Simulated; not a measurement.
# Au10Eu2, PBE: a self-consistent calculation at fixed positions

Program: an electronic-structure code (development build), plane waves with its own PAW datasets. The cell matches entry 1510555 of the Crystallography Open Database, at 0.960 times its volume per atom.

## Input

Lengths are in Å, energies in eV and positions fractional. Keys for the starting density, mixing and convergence are left out.

```yaml
crystal:
  lattice:
    - [2.75066925, 4.76430122, 0.0]
    - [-2.75066925, 4.76430122, 4.51374169]
    - [5.50133851, 0.0, 4.51374169]
  atoms:
    - { symbol: Au, position: [0.0, 0.6667, 0.3333] }
    - { symbol: Au, position: [0.5, 0.1667, 0.8333] }
    - { symbol: Au, position: [0.49995, 0.83335, 0.16665] }
    - { symbol: Au, position: [0.99995, 0.33335, 0.66665] }
    - { symbol: Eu, position: [0.0, 0.0, 0.0] }
    - { symbol: Eu, position: [0.5, 0.5, 0.5] }
    - { symbol: Au, position: [0.0, 0.0, 0.5] }
    - { symbol: Au, position: [0.5, 0.5, 0.0] }
    - { symbol: Au, position: [0.25, 0.25, 0.25] }
    - { symbol: Au, position: [0.75, 0.75, 0.75] }
    - { symbol: Au, position: [0.0, 0.5, 0.0] }
    - { symbol: Au, position: [0.5, 0.0, 0.5] }
kpoints:
  mp_grid: { grid: [4, 3, 3], shift: [0.5, 0.5, 0.5] }
magnetization:
  spin_polarized: true
scf:
  occupations: { method: fermi_dirac }
hamiltonian:
  pseudopotentials: { kind: paw }
  xc: pbe
basis:
  ecutwfc: 420
```

## Result

- Free energy: -149031.0826 eV per cell, -12419.2569 eV per atom (its zero depends on the PAW datasets)
- Energy extrapolated to zero smearing: -149030.9466 eV per cell
- Valence electrons: 224
- k-points at the start of the run: 18
- Spin: collinear

Electrons near each atom are the smooth valence density's integral over a sphere (radii in Å: Au 1.40, Eu 1.40). The spheres may overlap, only waves up to 11 Å⁻¹ are summed, and the values aren't ionic charges. The spin moments are the program's own, from other spheres that don't overlap.

| Atom | Electrons | Spin moment, μB |
|---|---|---|
| Au 1 | 17.99 | 0.00 |
| Au 2 | 17.99 | 0.00 |
| Au 3 | 17.99 | 0.00 |
| Au 4 | 17.99 | 0.00 |
| Eu 5 | 14.75 | 6.73 |
| Eu 6 | 14.75 | 6.73 |
| Au 7 | 18.00 | 0.01 |
| Au 8 | 18.00 | 0.01 |
| Au 9 | 18.00 | 0.01 |
| Au 10 | 18.00 | 0.01 |
| Au 11 | 18.00 | 0.01 |
| Au 12 | 18.00 | 0.01 |

Long-wave Fourier components of the smooth valence density, as its integral over the cell times exp(-iG·r), in electrons:

| h k l | d, Å | Re | Im |
|---|---|---|---|
| 1 1 0 | 4.764 | -35.9 | 0.00 |
| 0 1 -1 | 4.764 | -35.9 | 0.01 |
| 1 0 1 | 4.764 | -35.9 | -0.01 |
| 0 1 1 | 4.514 | -4.73 | 0.00 |
| 1 2 1 | 3.277 | 20.8 | 0.00 |
| 1 0 -1 | 3.277 | 20.8 | 0.00 |
| 0 0 2 | 3.277 | 20.8 | -0.01 |
| 0 2 0 | 3.277 | 20.8 | 0.01 |
| 1 1 2 | 3.277 | 20.8 | -0.01 |
| 1 -1 0 | 3.277 | 20.8 | -0.01 |
| 1 2 -1 | 2.751 | 39.2 | -0.01 |
| 2 1 1 | 2.751 | 39.2 | 0.01 |
| 1 -1 2 | 2.751 | 39.2 | 0.03 |
| 2 2 0 | 2.382 | 51.7 | 0.00 |

This state isn't known to be the ground state.
